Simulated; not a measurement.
# O10Cu10Cs10, r2SCAN +U: a self-consistent calculation at fixed positions

Program: an electronic-structure code (development build), plane waves with its own PAW datasets. The cell is a slab in vacuum. It was generated, and needn't be a real material.

## Input

Lengths are in Å, energies in eV and positions fractional. Keys for the starting density, mixing and convergence are left out.

```yaml
crystal:
  lattice:
    - [5.13129, 0.0, 0.0]
    - [-0.090541, 5.975495, 0.0]
    - [0.0, 0.0, 33.085175]
  atoms:
    - { symbol: O, position: [0.767379, 0.757718, 0.116649], spin: 0.0 }
    - { symbol: O, position: [0.783785, 0.256852, 0.272231], spin: 0.0 }
    - { symbol: O, position: [0.744653, 0.759331, 0.429172], spin: 0.0 }
    - { symbol: O, position: [0.809029, 0.270189, 0.58595], spin: 0.0 }
    - { symbol: O, position: [0.811433, 0.748633, 0.745671], spin: 0.0 }
    - { symbol: O, position: [0.256649, 0.730243, 0.040285], spin: 0.0 }
    - { symbol: O, position: [0.281507, 0.22635, 0.196486], spin: 0.0 }
    - { symbol: O, position: [0.265853, 0.775746, 0.351414], spin: 0.0 }
    - { symbol: O, position: [0.295702, 0.249411, 0.508746], spin: 0.0 }
    - { symbol: O, position: [0.277543, 0.761581, 0.669006], spin: 0.0 }
    - { symbol: Cu, position: [0.016762, 0.732229, 0.081349], spin: 1.0 }
    - { symbol: Cu, position: [0.030972, 0.229838, 0.234819], spin: 1.0 }
    - { symbol: Cu, position: [0.986425, 0.756738, 0.388133], spin: 1.0 }
    - { symbol: Cu, position: [0.053412, 0.268717, 0.550167], spin: 1.0 }
    - { symbol: Cu, position: [0.041294, 0.755881, 0.703716], spin: 1.0 }
    - { symbol: Cu, position: [0.504229, 0.755469, 0.079649], spin: 1.0 }
    - { symbol: Cu, position: [0.492867, 0.261075, 0.232351], spin: 1.0 }
    - { symbol: Cu, position: [0.52585, 0.757972, 0.392753], spin: 1.0 }
    - { symbol: Cu, position: [0.532132, 0.216786, 0.545935], spin: 1.0 }
    - { symbol: Cu, position: [0.557865, 0.772801, 0.699385], spin: 1.0 }
    - { symbol: Cs, position: [0.742959, 0.248838, 0.134355], spin: 0.0 }
    - { symbol: Cs, position: [0.776039, 0.768189, 0.29312], spin: 0.0 }
    - { symbol: Cs, position: [0.765188, 0.262093, 0.440075], spin: 0.0 }
    - { symbol: Cs, position: [0.772456, 0.764333, 0.602912], spin: 0.0 }
    - { symbol: Cs, position: [0.801554, 0.26388, 0.757605], spin: 0.0 }
    - { symbol: Cs, position: [0.270909, 0.233919, 0.022464], spin: 0.0 }
    - { symbol: Cs, position: [0.278419, 0.748132, 0.17786], spin: 0.0 }
    - { symbol: Cs, position: [0.280486, 0.263209, 0.333779], spin: 0.0 }
    - { symbol: Cs, position: [0.248323, 0.760534, 0.494356], spin: 0.0 }
    - { symbol: Cs, position: [0.297112, 0.269136, 0.651688], spin: 0.0 }
kpoints:
  mp_grid: { grid: [4, 3, 1], shift: [0.0, 0.0, 0.0] }
magnetization:
  spin_polarized: true
scf:
  occupations: { method: fermi_dirac, width: 0.0946 }
hamiltonian:
  pseudopotentials: { kind: paw }
  xc: r2scan
  hubbard:
    projectors: all-electron-ortho-atomic
    sites: [{ species: Cu, l: d, u_eff: 1.36 }]
basis:
  ecutwfc: 500
```

## Result

- Free energy: -128857.6208 eV per cell, -4295.2540 eV per atom (its zero depends on the PAW datasets)
- Energy extrapolated to zero smearing: -128857.6197 eV per cell
- Valence electrons: 340
- k-points at the start of the run: 7
- Spin: collinear, with every site's spin moment under 0.01 μB

Electrons near each atom are the smooth valence density's integral over a sphere (radii in Å: O 0.95, Cu 1.40, Cs 1.40). The spheres may overlap, only waves up to 11 Å⁻¹ are summed, and the values aren't ionic charges.

| Atom | Electrons |
|---|---|
| O 1 | 5.72 |
| O 2 | 5.65 |
| O 3 | 5.79 |
| O 4 | 5.68 |
| O 5 | 5.60 |
| O 6 | 5.65 |
| O 7 | 5.84 |
| O 8 | 5.62 |
| O 9 | 5.70 |
| O 10 | 5.81 |
| Cu 11 | 19.40 |
| Cu 12 | 19.35 |
| Cu 13 | 19.06 |
| Cu 14 | 19.40 |
| Cu 15 | 19.69 |
| Cu 16 | 19.21 |
| Cu 17 | 19.58 |
| Cu 18 | 19.60 |
| Cu 19 | 19.16 |
| Cu 20 | 19.06 |
| Cs 21 | 6.70 |
| Cs 22 | 6.68 |
| Cs 23 | 6.70 |
| Cs 24 | 6.68 |
| Cs 25 | 6.70 |
| Cs 26 | 6.69 |
| Cs 27 | 6.70 |
| Cs 28 | 6.69 |
| Cs 29 | 6.70 |
| Cs 30 | 6.69 |

Long-wave Fourier components of the smooth valence density, as its integral over the cell times exp(-iG·r), in electrons:

| h k l | d, Å | Re | Im |
|---|---|---|---|
| 0 0 1 | 33.085 | -68.8 | -56.9 |
| 0 0 2 | 16.543 | -16.3 | -72.5 |
| 0 0 3 | 11.028 | 23.0 | -42.6 |
| 0 0 4 | 8.271 | 12.6 | -6.10 |
| 0 0 5 | 6.617 | -16.6 | -1.98 |
| 0 1 0 | 5.976 | 7.13 | 34.7 |
| 0 1 1 | 5.880 | -23.5 | 21.8 |
| 0 1 -1 | 5.880 | 13.9 | 22.6 |
| 0 1 2 | 5.620 | -14.5 | 3.46 |
| 0 1 -2 | 5.620 | 8.86 | 2.57 |
| 0 0 6 | 5.514 | -69.6 | -104 |
| 0 1 3 | 5.254 | 157 | 81.9 |
| 0 1 -3 | 5.254 | -154 | 80.6 |
| 1 0 0 | 5.131 | 0.42 | -2.12 |

This state isn't known to be the ground state.
